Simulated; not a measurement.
# SrH3, a composed functional: a self-consistent calculation at fixed positions

Program: an electronic-structure code (development build), plane waves with its own PAW datasets. The system is an isolated atom, molecule or cluster in a periodic box.

## Input

Lengths are in Å, energies in eV and positions fractional. Keys for the starting density, mixing and convergence are left out.

```yaml
crystal:
  lattice:
    - [13.030848, 0.0, 0.0]
    - [0.0, 11.603471, 0.0]
    - [0.0, 0.0, 13.354158]
  atoms:
    - { symbol: Sr, position: [0.485444724, 0.423838351, 0.487987167] }
    - { symbol: H, position: [0.622588198, 0.430962319, 0.368274508] }
    - { symbol: H, position: [0.377411802, 0.576161649, 0.423054167] }
    - { symbol: H, position: [0.555031687, 0.499942056, 0.631725492] }
kpoints:
  mp_grid: { grid: [1, 1, 1], shift: [0.0, 0.0, 0.0] }
magnetization:
  spin_polarized: false
scf:
  occupations: { method: gaussian, width: 0.1006 }
  lower_state_search: "off"
hamiltonian:
  pseudopotentials: { kind: paw }
  xc:
    exchange: { pbe: { weight: 1.0, kappa: 1.043, mu: 0.2453 } }
    correlation: pbe
basis:
  ecutwfc: 420
```

## Result

- Free energy: -3607.3846 eV per cell, -901.8462 eV per atom (its zero depends on the PAW datasets)
- Energy extrapolated to zero smearing: -3607.3395 eV per cell
- Valence electrons: 13
- k-points at the start of the run: 1
- Spin: not polarised

Electrons near each atom are the smooth valence density's integral over a sphere (radii in Å: Sr 1.40, H 0.66). The spheres may overlap, only waves up to 11 Å⁻¹ are summed, and the values aren't ionic charges.

| Atom | Electrons |
|---|---|
| Sr 1 | 7.96 |
| H 2 | 0.55 |
| H 3 | 0.55 |
| H 4 | 0.57 |

Long-wave Fourier components of the smooth valence density, as its integral over the cell times exp(-iG·r), in electrons:

| h k l | d, Å | Re | Im |
|---|---|---|---|
| 0 0 1 | 13.354 | -11.5 | -1.25 |
| 1 0 0 | 13.031 | -11.7 | -0.31 |
| 0 1 0 | 11.604 | -11.2 | -3.82 |
| 1 0 1 | 9.326 | 10.3 | 1.44 |
| 1 0 -1 | 9.326 | 10.5 | -0.21 |
| 0 1 1 | 8.759 | 9.46 | 4.52 |
| 0 1 -1 | 8.759 | 10.3 | 2.59 |
| 1 1 0 | 8.666 | 10.5 | 3.91 |
| 1 -1 0 | 8.666 | 9.59 | -3.45 |
| 1 1 1 | 7.269 | -8.73 | -4.98 |
| 1 1 -1 | 7.269 | -9.76 | -2.94 |
| 1 -1 1 | 7.269 | -8.88 | 2.75 |
| 1 -1 -1 | 7.269 | -8.46 | 3.16 |
| 0 0 2 | 6.677 | 8.05 | 2.12 |

This state isn't known to be the ground state.
